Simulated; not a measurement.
# Sn4Cr4, r2SCAN: a self-consistent calculation at fixed positions

Program: an electronic-structure code (development build), plane waves with its own PAW datasets. The cell is a known structure type with other elements put in, then strained and with its atoms displaced. It was generated, and needn't be a real material.

## Input

Lengths are in Å, energies in eV and positions fractional. Keys for the starting density, mixing and convergence are left out.

```yaml
crystal:
  lattice:
    - [1.815154, 3.150489, 0.002818]
    - [-1.836121, 3.162594, 0.003952]
    - [-0.003822, 0.01317, 12.263621]
  atoms:
    - { symbol: Sn, position: [0.998758, 0.019917, 0.003124] }
    - { symbol: Sn, position: [0.984671, 0.992358, 0.499832] }
    - { symbol: Sn, position: [0.342235, 0.338379, 0.752384] }
    - { symbol: Sn, position: [0.681281, 0.662848, 0.255556] }
    - { symbol: Cr, position: [0.328736, 0.328886, 0.13706] }
    - { symbol: Cr, position: [0.675377, 0.656651, 0.622632] }
    - { symbol: Cr, position: [0.340991, 0.303045, 0.37139] }
    - { symbol: Cr, position: [0.668247, 0.668371, 0.876249] }
kpoints:
  mp_grid: { grid: [6, 6, 2], shift: [0.0, 0.5, 0.0] }
magnetization:
  spin_polarized: false
scf:
  occupations: { method: fermi_dirac }
  lower_state_search: "off"
hamiltonian:
  pseudopotentials: { kind: paw }
  xc: r2scan
basis:
  ecutwfc: 500
```

## Result

- Free energy: -37676.8021 eV per cell, -4709.6003 eV per atom (its zero depends on the PAW datasets)
- Energy extrapolated to zero smearing: -37676.5574 eV per cell
- Valence electrons: 112
- k-points at the start of the run: 36
- Spin: not polarised

Electrons near each atom are the smooth valence density's integral over a sphere (radii in Å: Sn 1.40, Cr 1.40). The spheres may overlap, only waves up to 11 Å⁻¹ are summed, and the values aren't ionic charges.

| Atom | Electrons |
|---|---|
| Sn 1 | 12.56 |
| Sn 2 | 12.63 |
| Sn 3 | 12.59 |
| Sn 4 | 12.72 |
| Cr 5 | 13.50 |
| Cr 6 | 13.47 |
| Cr 7 | 13.58 |
| Cr 8 | 13.48 |

Long-wave Fourier components of the smooth valence density, as its integral over the cell times exp(-iG·r), in electrons:

| h k l | d, Å | Re | Im |
|---|---|---|---|
| 0 0 1 | 12.264 | -0.87 | -1.41 |
| 0 0 2 | 6.132 | -1.96 | 0.90 |
| 0 0 3 | 4.088 | -0.63 | 2.41 |
| 0 1 0 | 3.170 | -9.89 | -1.81 |
| 1 1 0 | 3.156 | -12.6 | -0.14 |
| 1 0 0 | 3.152 | -10.2 | 1.91 |
| 0 1 1 | 3.070 | -10.5 | -2.31 |
| 0 1 -1 | 3.068 | 9.79 | 0.69 |
| 0 0 4 | 3.066 | -4.31 | -0.58 |
| 1 1 1 | 3.058 | 9.17 | 0.79 |
| 1 1 -1 | 3.055 | -7.85 | -4.15 |
| 1 0 1 | 3.053 | -8.94 | -1.58 |
| 1 0 -1 | 3.052 | 9.86 | -0.85 |
| 0 1 2 | 2.818 | 24.1 | 2.49 |

This state isn't known to be the ground state.
